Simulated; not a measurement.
# Cs2Co2Cl6, PBE: a self-consistent calculation at fixed positions

Program: an electronic-structure code (development build), plane waves with its own PAW datasets. The cell matches entry 1539115 of the Crystallography Open Database, at 1.034 times its volume per atom.

## Input

Lengths are in Å, energies in eV and positions fractional. Keys for the starting density, mixing and convergence are left out.

```yaml
crystal:
  lattice:
    - [7.282443, 0.0, 0.0]
    - [-3.641222, 6.306783, 0.0]
    - [0.0, 0.0, 6.098954]
  atoms:
    - { symbol: Cs, position: [0.3333, 0.6667, 0.75] }
    - { symbol: Cs, position: [0.6666, 0.3333, 0.25] }
    - { symbol: Co, position: [0.0, 0.0, 0.0] }
    - { symbol: Co, position: [0.0, 0.0, 0.5] }
    - { symbol: Cl, position: [0.1545, 0.8455, 0.25] }
    - { symbol: Cl, position: [0.309, 0.1545, 0.75] }
    - { symbol: Cl, position: [0.1545, 0.309, 0.25] }
    - { symbol: Cl, position: [0.8455, 0.1545, 0.75] }
    - { symbol: Cl, position: [0.691, 0.8455, 0.25] }
    - { symbol: Cl, position: [0.8455, 0.691, 0.75] }
kpoints:
  mp_grid: { grid: [3, 3, 3], shift: [0.0, 0.0, 0.5] }
magnetization:
  spin_polarized: false
scf:
  occupations: { method: fermi_dirac }
  lower_state_search: "off"
hamiltonian:
  pseudopotentials: { kind: paw }
  xc: pbe
basis:
  ecutwfc: 420
```

## Result

- Free energy: -28081.2040 eV per cell, -2808.1204 eV per atom (its zero depends on the PAW datasets)
- Energy extrapolated to zero smearing: -28081.0069 eV per cell
- Valence electrons: 94
- k-points at the start of the run: 8
- Spin: not polarised

Electrons near each atom are the smooth valence density's integral over a sphere (radii in Å: Cs 1.40, Co 1.39, Cl 1.28). The spheres may overlap, only waves up to 11 Å⁻¹ are summed, and the values aren't ionic charges.

| Atom | Electrons |
|---|---|
| Cs 1 | 6.66 |
| Cs 2 | 6.66 |
| Co 3 | 16.25 |
| Co 4 | 16.25 |
| Cl 5 | 6.19 |
| Cl 6 | 6.19 |
| Cl 7 | 6.19 |
| Cl 8 | 6.19 |
| Cl 9 | 6.19 |
| Cl 10 | 6.19 |

Long-wave Fourier components of the smooth valence density, as its integral over the cell times exp(-iG·r), in electrons:

| h k l | d, Å | Re | Im |
|---|---|---|---|
| 0 1 0 | 6.307 | 33.8 | 0.00 |
| 1 0 0 | 6.307 | 33.8 | 0.00 |
| 1 -1 0 | 6.307 | 33.8 | 0.00 |
| 0 1 1 | 4.384 | -1.59 | 0.00 |
| 0 1 -1 | 4.384 | 1.59 | 0.00 |
| 1 0 1 | 4.384 | 1.59 | 0.00 |
| 1 0 -1 | 4.384 | -1.59 | 0.00 |
| 1 -1 1 | 4.384 | -1.59 | 0.00 |
| 1 -1 -1 | 4.384 | 1.59 | 0.00 |
| 1 1 0 | 3.641 | 27.0 | 0.00 |
| 1 -2 0 | 3.641 | 27.0 | 0.00 |
| 2 -1 0 | 3.641 | 27.0 | 0.01 |
| 0 2 0 | 3.153 | 11.3 | 0.00 |
| 2 0 0 | 3.153 | 11.3 | 0.00 |

This state isn't known to be the ground state.
